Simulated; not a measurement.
# Pd4Co2, a composed functional: a self-consistent calculation at fixed positions

Program: an electronic-structure code (development build), plane waves with its own PAW datasets. The cell is a known structure type with other elements put in, then strained and with its atoms displaced. It was generated, and needn't be a real material.

## Input

Lengths are in Å, energies in eV and positions fractional. Keys for the starting density, mixing and convergence are left out.

```yaml
crystal:
  lattice:
    - [-0.020937, 3.482941, 3.416167]
    - [3.406483, -0.011059, 3.406289]
    - [3.440958, 3.507538, -0.045535]
  atoms:
    - { symbol: Pd, position: [0.589918, 0.689601, 0.57647] }
    - { symbol: Pd, position: [0.155148, 0.615799, 0.615429] }
    - { symbol: Pd, position: [0.636843, 0.63451, 0.149045] }
    - { symbol: Pd, position: [0.720843, 0.087922, 0.537511] }
    - { symbol: Co, position: [0.969499, 0.040398, 0.997131] }
    - { symbol: Co, position: [0.285382, 0.245287, 0.25569] }
kpoints:
  mp_grid: { grid: [5, 5, 5], shift: [0.0, 0.0, 0.5] }
magnetization:
  spin_polarized: false
scf:
  occupations: { method: fermi_dirac }
  lower_state_search: "off"
hamiltonian:
  pseudopotentials: { kind: paw }
  xc: { exchange: { b88: 0.74, slater: 0.26 }, correlation: lda }
basis:
  ecutwfc: 420
```

## Result

- Free energy: -38228.7049 eV per cell, -6371.4508 eV per atom (its zero depends on the PAW datasets)
- Energy extrapolated to zero smearing: -38228.4464 eV per cell
- Valence electrons: 106
- k-points at the start of the run: 63
- Spin: not polarised

Electrons near each atom are the smooth valence density's integral over a sphere (radii in Å: Pd 1.40, Co 1.39). The spheres may overlap, only waves up to 11 Å⁻¹ are summed, and the values aren't ionic charges.

| Atom | Electrons |
|---|---|
| Pd 1 | 18.33 |
| Pd 2 | 18.03 |
| Pd 3 | 18.08 |
| Pd 4 | 18.09 |
| Co 5 | 16.44 |
| Co 6 | 16.43 |

Long-wave Fourier components of the smooth valence density, as its integral over the cell times exp(-iG·r), in electrons:

| h k l | d, Å | Re | Im |
|---|---|---|---|
| 0 0 1 | 4.031 | -14.4 | -6.27 |
| 1 0 0 | 3.993 | -4.74 | 9.01 |
| 0 1 0 | 3.977 | 1.25 | 7.49 |
| 1 1 1 | 3.960 | -4.60 | -3.07 |
| 1 0 1 | 3.501 | 10.5 | 7.64 |
| 0 1 1 | 3.434 | -6.51 | -6.93 |
| 1 1 0 | 3.433 | 2.46 | 1.11 |
| 0 1 -1 | 2.464 | 20.2 | -6.49 |
| 1 1 2 | 2.456 | 21.3 | 3.20 |
| 1 0 -1 | 2.448 | 16.5 | -8.06 |
| 1 -1 0 | 2.447 | 22.5 | 17.0 |
| 2 1 1 | 2.439 | 20.4 | -11.2 |
| 1 2 1 | 2.409 | 22.0 | -9.93 |
| 1 0 2 | 2.115 | 16.0 | 25.5 |

This state isn't known to be the ground state.
